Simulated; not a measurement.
# S2LaRu2, a composed functional: a self-consistent calculation at fixed positions

Program: an electronic-structure code (development build), plane waves with its own PAW datasets. The cell is a known structure type with other elements put in, at an estimated volume. It was generated, and needn't be a real material.

## Input

Lengths are in Å, energies in eV and positions fractional. Keys for the starting density, mixing and convergence are left out.

```yaml
crystal:
  lattice:
    - [0.0, 3.790995, 0.0]
    - [3.790995, 0.0, 0.0]
    - [1.895498, 1.895498, -6.414492]
  atoms:
    - { symbol: S, position: [0.36, 0.36, 0.28] }
    - { symbol: S, position: [0.64, 0.64, 0.72] }
    - { symbol: La, position: [0.0, 0.0, 0.0] }
    - { symbol: Ru, position: [0.75, 0.25, 0.5], spin: 2.0 }
    - { symbol: Ru, position: [0.25, 0.75, 0.5], spin: -2.0 }
kpoints:
  mp_grid: { grid: [3, 3, 2], shift: [0, 0, 0] }
magnetization:
  spin_polarized: true
scf:
  occupations: { method: fermi_dirac, width: 0.0843 }
hamiltonian:
  pseudopotentials: { kind: paw }
  xc: { preset: r2scan0, exx: 0.171 }
basis:
  ecutwfc: 500
```

## Result

The hybrid ran on the mesh above. Its free energy and density were then corrected to a 5×5×3 mesh, by adding the change that an r2SCAN run showed between the two meshes.

- Free energy: -19858.8131 eV per cell, -3971.7626 eV per atom (its zero depends on the PAW datasets)
- Valence electrons: 55
- k-points at the start of the run: 8
- Spin: collinear
- Total spin moment of the cell: about 0.1 μB

Electrons near each atom are the smooth valence density's integral over a sphere (radii in Å: S 1.32, La 1.40, Ru 1.40). The spheres may overlap, only waves up to 11 Å⁻¹ are summed, and the values aren't ionic charges. The spin moments are the program's own, from other spheres that don't overlap.

| Atom | Electrons | Spin moment, μB |
|---|---|---|
| S 1 | 5.71 | 0.00 |
| S 2 | 5.71 | 0.00 |
| La 3 | 8.13 | -0.01 |
| Ru 4 | 15.56 | 0.07 |
| Ru 5 | 15.56 | 0.07 |

Long-wave Fourier components of the smooth valence density, as its integral over the cell times exp(-iG·r), in electrons:

| h k l | d, Å | Re | Im |
|---|---|---|---|
| 0 0 1 | 6.415 | -21.9 | 0.00 |
| 0 1 0 | 3.636 | 0.90 | 0.00 |
| 1 0 0 | 3.636 | 0.90 | 0.00 |
| 0 1 1 | 3.636 | 0.90 | 0.00 |
| 1 0 1 | 3.636 | 0.90 | 0.00 |
| 0 0 2 | 3.207 | 19.6 | 0.00 |
| 0 1 2 | 2.837 | 7.57 | 0.00 |
| 0 1 -1 | 2.837 | 7.57 | 0.00 |
| 1 0 2 | 2.837 | 7.57 | 0.00 |
| 1 0 -1 | 2.837 | 7.57 | 0.00 |
| 1 1 1 | 2.681 | -10.1 | 0.00 |
| 1 -1 0 | 2.681 | -10.1 | 0.00 |
| 1 1 0 | 2.473 | 17.8 | 0.00 |
| 1 -1 1 | 2.473 | 17.8 | 0.00 |

This state isn't known to be the ground state.
